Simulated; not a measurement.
# Te4Tm2, r2SCAN +U: a self-consistent calculation at fixed positions

Program: an electronic-structure code (development build), plane waves with its own PAW datasets. The cell is a known structure type with other elements put in, at an estimated volume. It was generated, and needn't be a real material.

## Input

Lengths are in Å, energies in eV and positions fractional. Keys for the starting density, mixing and convergence are left out.

```yaml
crystal:
  lattice:
    - [4.75850841, 0.0, 0.0]
    - [-4.75850841, 8.24197831, 0.0]
    - [0.0, 0.0, 4.86425222]
  atoms:
    - { symbol: Te, position: [0.3333, 0.33335, 0.5] }
    - { symbol: Te, position: [0.3333, 0.83335, 0.5] }
    - { symbol: Te, position: [0.6666, 0.16665, 0.5] }
    - { symbol: Te, position: [0.6666, 0.66665, 0.5] }
    - { symbol: Tm, position: [0.0, 0.0, 0.0], spin: 2.0 }
    - { symbol: Tm, position: [0.0, 0.5, 0.0], spin: -2.0 }
kpoints:
  mp_grid: { grid: [5, 3, 4], shift: [0.5, 0.5, 0.0] }
magnetization:
  spin_polarized: true
scf:
  occupations: { method: fermi_dirac, width: 0.0403 }
hamiltonian:
  pseudopotentials: { kind: paw }
  xc: r2scan
  hubbard:
    projectors: all-electron-ortho-atomic
    sites: [{ species: Tm, l: f, u_eff: 2.12 }]
basis:
  ecutwfc: 500
```

## Result

- Free energy: -53824.5987 eV per cell, -8970.7664 eV per atom (its zero depends on the PAW datasets)
- Energy extrapolated to zero smearing: -53824.5919 eV per cell
- Valence electrons: 110
- k-points at the start of the run: 31 (the crystal's symmetry wasn't imposed)
- Spin: collinear
- Total spin moment of the cell: about 0.0 μB

Electrons near each atom are the smooth valence density's integral over a sphere (radii in Å: Te 1.40, Tm 1.40). The spheres may overlap, only waves up to 11 Å⁻¹ are summed, and the values aren't ionic charges. The spin moments are the program's own, from other spheres that don't overlap.

| Atom | Electrons | Spin moment, μB |
|---|---|---|
| Te 1 | 14.28 | 0.00 |
| Te 2 | 14.28 | 0.00 |
| Te 3 | 14.28 | 0.00 |
| Te 4 | 14.28 | 0.00 |
| Tm 5 | 20.75 | 1.05 |
| Tm 6 | 20.75 | -1.05 |

Long-wave Fourier components of the smooth valence density, as its integral over the cell times exp(-iG·r), in electrons:

| h k l | d, Å | Re | Im |
|---|---|---|---|
| 0 0 1 | 4.864 | -12.5 | 0.00 |
| 1 0 0 | 4.121 | 13.0 | -0.01 |
| 1 -2 0 | 4.121 | 13.0 | -0.01 |
| 0 2 0 | 4.121 | 13.0 | 0.00 |
| 1 0 1 | 3.144 | 51.9 | 0.01 |
| 1 0 -1 | 3.144 | 51.9 | 0.01 |
| 1 -2 1 | 3.144 | 51.9 | 0.01 |
| 1 -2 -1 | 3.144 | 51.9 | 0.01 |
| 0 2 1 | 3.144 | 51.9 | 0.00 |
| 0 2 -1 | 3.144 | 51.9 | 0.00 |
| 0 0 2 | 2.432 | 57.8 | 0.00 |
| 2 -2 0 | 2.379 | 57.3 | 0.02 |
| 1 2 0 | 2.379 | 57.4 | 0.01 |
| 1 -4 0 | 2.379 | 57.4 | 0.01 |

This state isn't known to be the ground state. An open f shell has many self-consistent states, and a run often ends in a higher one.
